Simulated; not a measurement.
# RhF6K, BLYP: a self-consistent calculation at fixed positions

Program: an electronic-structure code (development build), plane waves with its own PAW datasets. The cell is a known structure type with other elements put in, at an estimated volume. It was generated, and needn't be a real material.

## Input

Lengths are in Å, energies in eV and positions fractional. Keys for the starting density, mixing and convergence are left out.

```yaml
crystal:
  lattice:
    - [4.942753, 0.0, 0.0]
    - [-0.61778, 4.903991, 0.0]
    - [-0.61778, -0.700482, 4.853712]
  atoms:
    - { symbol: Rh, position: [0.0, 0.0, 0.0] }
    - { symbol: F, position: [0.717, 0.789, 0.103] }
    - { symbol: F, position: [0.103, 0.717, 0.789] }
    - { symbol: F, position: [0.789, 0.103, 0.717] }
    - { symbol: F, position: [0.283, 0.211, 0.897] }
    - { symbol: F, position: [0.897, 0.283, 0.211] }
    - { symbol: F, position: [0.211, 0.897, 0.283] }
    - { symbol: K, position: [0.5, 0.5, 0.5] }
kpoints:
  mp_grid: { grid: [4, 4, 4], shift: [0.0, 0.0, 0.0] }
magnetization:
  spin_polarized: false
scf:
  occupations: { method: fermi_dirac }
  lower_state_search: "off"
hamiltonian:
  pseudopotentials: { kind: paw }
  xc: blyp
basis:
  ecutwfc: 420
```

## Result

- Free energy: -12823.1472 eV per cell, -1602.8934 eV per atom (its zero depends on the PAW datasets)
- Energy extrapolated to zero smearing: -12822.9836 eV per cell
- Valence electrons: 68
- k-points at the start of the run: 14
- Spin: not polarised

Electrons near each atom are the smooth valence density's integral over a sphere (radii in Å: Rh 1.40, F 0.96, K 1.40). The spheres may overlap, only waves up to 11 Å⁻¹ are summed, and the values aren't ionic charges.

| Atom | Electrons |
|---|---|
| Rh 1 | 18.29 |
| F 2 | 6.73 |
| F 3 | 6.73 |
| F 4 | 6.73 |
| F 5 | 6.73 |
| F 6 | 6.73 |
| F 7 | 6.73 |
| K 8 | 7.79 |

Long-wave Fourier components of the smooth valence density, as its integral over the cell times exp(-iG·r), in electrons:

| h k l | d, Å | Re | Im |
|---|---|---|---|
| 1 0 0 | 4.854 | 17.4 | 0.00 |
| 0 1 0 | 4.854 | 17.4 | 0.00 |
| 0 0 1 | 4.854 | 17.4 | 0.00 |
| 0 1 -1 | 3.707 | 14.8 | 0.00 |
| 1 0 -1 | 3.707 | 14.8 | 0.00 |
| 1 -1 0 | 3.707 | 14.8 | 0.00 |
| 0 1 1 | 3.211 | 18.5 | 0.00 |
| 1 0 1 | 3.211 | 18.5 | 0.00 |
| 1 1 0 | 3.211 | 18.5 | 0.00 |
| 1 -1 1 | 2.946 | 11.8 | 0.00 |
| 1 -1 -1 | 2.946 | 11.8 | 0.00 |
| 1 1 -1 | 2.946 | 11.8 | 0.00 |
| 1 1 1 | 2.471 | -17.8 | 0.00 |
| 2 0 0 | 2.427 | -1.96 | 0.00 |

This state isn't known to be the ground state.
